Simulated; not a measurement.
# Ba2Zn2F8, r2SCAN: a self-consistent calculation at fixed positions

Program: an electronic-structure code (development build), plane waves with its own PAW datasets. The cell is strained, with displaced atoms. It was generated, and needn't be a real material.

## Input

Lengths are in Å, energies in eV and positions fractional. Keys for the starting density, mixing and convergence are left out.

```yaml
crystal:
  lattice:
    - [4.100855, 0.018696, 0.040471]
    - [2.018043, -7.028056, -0.145623]
    - [-0.056344, -0.133302, -5.953474]
  atoms:
    - { symbol: Ba, position: [0.826767, 0.305261, 0.511553] }
    - { symbol: Ba, position: [0.162558, 0.675131, 0.075625] }
    - { symbol: Zn, position: [0.409366, 0.189778, 0.017681] }
    - { symbol: Zn, position: [0.608324, 0.852384, 0.50262] }
    - { symbol: F, position: [0.31055, 0.419243, 0.792537] }
    - { symbol: F, position: [0.726826, 0.607887, 0.303868] }
    - { symbol: F, position: [0.342911, 0.326595, 0.274142] }
    - { symbol: F, position: [0.656362, 0.656214, 0.757087] }
    - { symbol: F, position: [0.436148, 0.055451, 0.669068] }
    - { symbol: F, position: [0.514801, 0.951397, 0.190355] }
    - { symbol: F, position: [0.939943, 0.168348, 0.971042] }
    - { symbol: F, position: [0.059753, 0.847892, 0.500237] }
kpoints:
  mp_grid: { grid: [5, 3, 3], shift: [0.5, 0.5, 0.0] }
magnetization:
  spin_polarized: false
scf:
  occupations: { method: gaussian, width: 0.0106 }
  lower_state_search: "off"
hamiltonian:
  pseudopotentials: { kind: paw }
  xc: r2scan
basis:
  ecutwfc: 500
```

## Result

- Free energy: -25074.4514 eV per cell, -2089.5376 eV per atom (its zero depends on the PAW datasets)
- Energy extrapolated to zero smearing: -25074.4514 eV per cell
- Valence electrons: 100
- k-points at the start of the run: 23
- Spin: not polarised

Electrons near each atom are the smooth valence density's integral over a sphere (radii in Å: Ba 1.40, Zn 1.40, F 0.96). The spheres may overlap, only waves up to 11 Å⁻¹ are summed, and the values aren't ionic charges.

| Atom | Electrons |
|---|---|
| Ba 1 | 7.40 |
| Ba 2 | 7.38 |
| Zn 3 | 11.79 |
| Zn 4 | 12.18 |
| F 5 | 6.75 |
| F 6 | 6.80 |
| F 7 | 6.82 |
| F 8 | 6.74 |
| F 9 | 6.78 |
| F 10 | 6.78 |
| F 11 | 6.74 |
| F 12 | 6.77 |

Long-wave Fourier components of the smooth valence density, as its integral over the cell times exp(-iG·r), in electrons:

| h k l | d, Å | Re | Im |
|---|---|---|---|
| 0 1 0 | 7.032 | 6.31 | -1.78 |
| 0 0 1 | 5.948 | -2.96 | -2.53 |
| 0 1 1 | 4.647 | -1.28 | -17.2 |
| 0 1 -1 | 4.442 | -5.71 | -16.4 |
| 1 0 0 | 3.945 | -20.5 | -0.42 |
| 1 1 0 | 3.927 | -22.1 | 2.09 |
| 0 2 0 | 3.516 | -12.1 | 0.41 |
| 1 0 -1 | 3.336 | -0.72 | -14.1 |
| 1 1 -1 | 3.285 | -0.27 | 4.83 |
| 1 1 1 | 3.269 | 4.31 | 11.8 |
| 1 0 1 | 3.242 | 0.58 | -13.3 |
| 1 -1 0 | 3.099 | 7.22 | -2.05 |
| 0 2 1 | 3.089 | 1.21 | -20.7 |
| 1 2 0 | 3.073 | 0.59 | -3.07 |

This state isn't known to be the ground state.
